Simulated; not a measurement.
# Ca2In4P4, r2SCAN: a self-consistent calculation at fixed positions

Program: an electronic-structure code (development build), plane waves with its own PAW datasets. The cell is a crystal's, with a point defect. It was generated, and needn't be a real material. It carries a charge of +2 e.

## Input

Lengths are in Å, energies in eV and positions fractional. Keys for the starting density, mixing and convergence are left out.

```yaml
crystal:
  lattice:
    - [2.011347, 3.43509, 0.011195]
    - [-1.990308, 3.422943, 0.007156]
    - [0.017478, 0.045857, 17.258352]
  atoms:
    - { symbol: Ca, position: [0.999048, 0.057968, 0.507576] }
    - { symbol: Ca, position: [0.947821, 0.018084, 0.00227] }
    - { symbol: In, position: [0.63506, 0.66694, 0.311337] }
    - { symbol: P, position: [0.27299, 0.443506, 0.822136] }
    - { symbol: In, position: [0.600324, 0.641219, 0.177286] }
    - { symbol: In, position: [0.325768, 0.234045, 0.685192] }
    - { symbol: P, position: [0.397126, 0.294978, 0.401691] }
    - { symbol: In, position: [0.624152, 0.681038, 0.887617] }
    - { symbol: P, position: [0.413242, 0.340578, 0.087374] }
    - { symbol: P, position: [0.640024, 0.578248, 0.590235] }
kpoints:
  mp_grid: { grid: [5, 5, 1], shift: [0.5, 0.5, 0.5] }
magnetization:
  spin_polarized: false
scf:
  occupations: { method: fermi_dirac, width: 0.0363 }
  lower_state_search: "off"
hamiltonian:
  pseudopotentials: { kind: paw }
  xc: r2scan
total_charge: 2
basis:
  ecutwfc: 500
```

## Result

- Free energy: -29144.4328 eV per cell, -2914.4433 eV per atom (its zero depends on the PAW datasets)
- Energy extrapolated to zero smearing: -29144.4200 eV per cell
- Valence electrons: 90
- k-points at the start of the run: 13
- Spin: not polarised

Electrons near each atom are the smooth valence density's integral over a sphere (radii in Å: Ca 1.40, In 1.40, P 1.39). The spheres may overlap, only waves up to 11 Å⁻¹ are summed, and the values aren't ionic charges.

| Atom | Electrons |
|---|---|
| Ca 1 | 8.62 |
| Ca 2 | 8.60 |
| In 3 | 11.51 |
| P 4 | 4.50 |
| In 5 | 11.62 |
| In 6 | 11.25 |
| P 7 | 4.27 |
| In 8 | 11.62 |
| P 9 | 4.61 |
| P 10 | 4.42 |

Long-wave Fourier components of the smooth valence density, as the integral over the cell of the density times exp(-iG·r), in electrons:

| h k l | d, Å | Re | Im |
|---|---|---|---|
| 0 0 1 | 17.258 | 3.69 | -1.33 |
| 0 0 2 | 8.629 | -1.39 | 0.54 |
| 0 0 3 | 5.753 | 1.45 | 8.41 |
| 0 0 4 | 4.314 | -4.71 | 4.42 |
| 1 0 0 | 3.465 | -16.0 | 8.79 |
| 0 0 5 | 3.452 | -12.4 | 0.56 |
| 0 1 0 | 3.447 | -6.41 | 6.28 |
| 1 1 0 | 3.429 | -1.72 | -17.6 |
| 1 0 1 | 3.401 | 9.47 | 11.9 |
| 1 0 -1 | 3.395 | -16.3 | 1.74 |
| 0 1 1 | 3.381 | 9.90 | 14.8 |
| 0 1 -1 | 3.380 | -16.2 | 4.30 |
| 1 1 1 | 3.367 | -8.14 | -7.60 |
| 1 1 -1 | 3.360 | 13.0 | 5.08 |

This state isn't known to be the ground state.
